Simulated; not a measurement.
# OSCH4, a composed functional: a self-consistent calculation at fixed positions

Program: an electronic-structure code (development build), plane waves with its own PAW datasets. The system is an isolated atom, molecule or cluster in a periodic box.

## Input

Lengths are in Å, energies in eV and positions fractional. Keys for the starting density, mixing and convergence are left out.

```yaml
crystal:
  lattice:
    - [10.592593, 0.0, 0.0]
    - [0.0, 9.829939, 0.0]
    - [0.0, 0.0, 10.113148]
  atoms:
    - { symbol: O, position: [0.642691727, 0.425076046, 0.567160395], spin: 0.3333 }
    - { symbol: S, position: [0.494932593, 0.383790775, 0.550060033], spin: 0.3333 }
    - { symbol: C, position: [0.448153683, 0.535046299, 0.482662464], spin: 0.3333 }
    - { symbol: H, position: [0.652541587, 0.501503243, 0.625875895] }
    - { symbol: H, position: [0.495702185, 0.616209225, 0.526951704] }
    - { symbol: H, position: [0.46051479, 0.539560955, 0.374124105] }
    - { symbol: H, position: [0.347458413, 0.554187316, 0.505506906] }
kpoints:
  mp_grid: { grid: [1, 1, 1], shift: [0.0, 0.0, 0.0] }
magnetization:
  spin_polarized: true
scf:
  occupations: { method: gaussian, width: 0.0198 }
hamiltonian:
  pseudopotentials: { kind: paw }
  xc: { exchange: r2scan, correlation: pbesol }
basis:
  ecutwfc: 500
total_charge: -1
```

## Result

- Free energy: -1795.8508 eV per cell, -256.5501 eV per atom (its zero depends on the PAW datasets)
- Energy extrapolated to zero smearing: -1795.8508 eV per cell
- Valence electrons: 21
- k-points at the start of the run: 1
- Spin: collinear, with every site's spin moment under 0.01 μB

Electrons near each atom are the smooth valence density's integral over a sphere (radii in Å: O 0.95, S 1.32, C 1.06, H 0.66). The spheres may overlap, only waves up to 11 Å⁻¹ are summed, and the values aren't ionic charges.

| Atom | Electrons |
|---|---|
| O 1 | 5.99 |
| S 2 | 6.20 |
| C 3 | 4.68 |
| H 4 | 1.07 |
| H 5 | 0.94 |
| H 6 | 0.87 |
| H 7 | 0.86 |

Long-wave Fourier components of the smooth valence density, as its integral over the cell times exp(-iG·r), in electrons:

| h k l | d, Å | Re | Im |
|---|---|---|---|
| 1 0 0 | 10.593 | -15.8 | 2.98 |
| 0 0 1 | 10.113 | -17.6 | 3.90 |
| 0 1 0 | 9.830 | -16.5 | -4.39 |
| 1 0 1 | 7.315 | 11.6 | -4.99 |
| 1 0 -1 | 7.315 | 16.5 | 0.18 |
| 1 1 0 | 7.205 | 15.5 | 0.93 |
| 1 -1 0 | 7.205 | 10.4 | -5.93 |
| 0 1 1 | 7.049 | 16.8 | 0.91 |
| 0 1 -1 | 7.049 | 12.2 | 6.89 |
| 1 1 1 | 5.868 | -13.3 | 1.71 |
| 1 1 -1 | 5.868 | -14.1 | -3.55 |
| 1 -1 1 | 5.868 | -5.16 | 6.15 |
| 1 -1 -1 | 5.868 | -13.1 | 3.79 |
| 2 0 0 | 5.296 | 7.11 | -2.37 |

This state isn't known to be the ground state.
